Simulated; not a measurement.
# Am, r2SCAN: a self-consistent calculation at fixed positions

Program: an electronic-structure code (development build), plane waves with its own PAW datasets. The cell is a known structure type with other elements put in, at an estimated volume. It was generated, and needn't be a real material.

## Input

Lengths are in Å, energies in eV and positions fractional. Keys for the starting density, mixing and convergence are left out.

```yaml
crystal:
  lattice:
    - [-2.263206, 2.263206, 2.263206]
    - [2.263206, -2.263206, 2.263206]
    - [2.263206, 2.263206, -2.263206]
  atoms:
    - { symbol: Am, position: [0.0, 0.0, 0.0] }
kpoints:
  mp_grid: { grid: [6, 6, 6], shift: [0.5, 0.5, 0.5] }
magnetization:
  spin_polarized: false
scf:
  occupations: { method: fermi_dirac }
  lower_state_search: standard
hamiltonian:
  pseudopotentials: { kind: paw }
  xc: r2scan
basis:
  ecutwfc: 500
```

## Result

- Free energy: -15615.4263 eV per cell, -15615.4263 eV per atom (its zero depends on the PAW datasets)
- Energy extrapolated to zero smearing: -15615.2964 eV per cell
- Valence electrons: 17
- k-points at the start of the run: 108 (the crystal's symmetry wasn't imposed)
- Spin: not polarised

Electrons near each atom are the smooth valence density's integral over a sphere (radii in Å: Am 1.40). The spheres may overlap, only waves up to 11 Å⁻¹ are summed, and the values aren't ionic charges.

| Atom | Electrons |
|---|---|
| Am 1 | 14.25 |

Long-wave Fourier components of the smooth valence density, as the integral over the cell of the density times exp(-iG·r), in electrons:

| h k l | d, Å | Re | Im |
|---|---|---|---|
| 0 1 -1 | 3.201 | 9.19 | 0.00 |
| 1 0 0 | 3.201 | 9.18 | 0.00 |
| 0 0 1 | 3.201 | 9.18 | 0.00 |
| 0 1 0 | 3.201 | 9.19 | 0.00 |
| 1 0 -1 | 3.201 | 9.18 | 0.00 |
| 1 -1 0 | 3.201 | 9.19 | 0.00 |
| 1 1 -1 | 2.263 | 6.05 | 0.00 |
| 1 -1 1 | 2.263 | 6.05 | 0.00 |
| 1 -1 -1 | 2.263 | 6.05 | 0.00 |
| 0 2 -1 | 1.848 | 3.99 | 0.00 |
| 1 0 1 | 1.848 | 4.02 | 0.00 |
| 1 1 0 | 1.848 | 3.97 | 0.00 |
| 0 1 1 | 1.848 | 3.97 | 0.00 |
| 0 1 -2 | 1.848 | 3.97 | 0.00 |

This state isn't known to be the ground state.
